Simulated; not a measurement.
# SH2, PBE: a self-consistent calculation at fixed positions

Program: an electronic-structure code (development build), plane waves with its own PAW datasets. The system is an isolated atom, molecule or cluster in a periodic box.

## Input

Lengths are in Å, energies in eV and positions fractional. Keys for the starting density, mixing and convergence are left out.

```yaml
crystal:
  lattice:
    - [9.236354, 0.0, 0.0]
    - [0.0, 8.621805, 0.0]
    - [0.0, 0.0, 8.107289]
  atoms:
    - { symbol: S, position: [0.468870529, 0.568444863, 0.45894308] }
    - { symbol: H, position: [0.402841218, 0.431555137, 0.485161355] }
    - { symbol: H, position: [0.597158782, 0.545672132, 0.54105692] }
kpoints:
  mp_grid: { grid: [1, 1, 1], shift: [0.0, 0.0, 0.0] }
magnetization:
  spin_polarized: false
scf:
  occupations: { method: fermi_dirac, width: 0.083 }
  lower_state_search: "off"
hamiltonian:
  pseudopotentials: { kind: paw }
  xc: pbe
basis:
  ecutwfc: 420
```

## Result

- Free energy: -934.0266 eV per cell, -311.3422 eV per atom (its zero depends on the PAW datasets)
- Energy extrapolated to zero smearing: -934.0266 eV per cell
- Valence electrons: 8
- k-points at the start of the run: 1
- Spin: not polarised

Electrons near each atom are the smooth valence density's integral over a sphere (radii in Å: S 1.32, H 0.66). The spheres may overlap, only waves up to 11 Å⁻¹ are summed, and the values aren't ionic charges.

| Atom | Electrons |
|---|---|
| S 1 | 5.59 |
| H 2 | 0.75 |
| H 3 | 0.73 |

Long-wave Fourier components of the smooth valence density, as its integral over the cell times exp(-iG·r), in electrons:

| h k l | d, Å | Re | Im |
|---|---|---|---|
| 1 0 0 | 9.236 | -6.99 | -1.11 |
| 0 1 0 | 8.622 | -6.66 | 2.22 |
| 0 0 1 | 8.107 | -6.91 | -1.26 |
| 1 1 0 | 6.303 | 5.98 | -1.13 |
| 1 -1 0 | 6.303 | 5.67 | 2.86 |
| 1 0 1 | 6.093 | 5.70 | 2.12 |
| 1 0 -1 | 6.093 | 6.36 | -0.19 |
| 0 1 1 | 5.906 | 6.17 | -0.85 |
| 0 1 -1 | 5.906 | 5.38 | -2.91 |
| 1 1 1 | 4.976 | -5.24 | -0.10 |
| 1 1 -1 | 4.976 | -5.06 | 1.97 |
| 1 -1 1 | 4.976 | -4.28 | -3.30 |
| 1 -1 -1 | 4.976 | -5.57 | -1.58 |
| 2 0 0 | 4.618 | 4.59 | 1.66 |

This state isn't known to be the ground state.
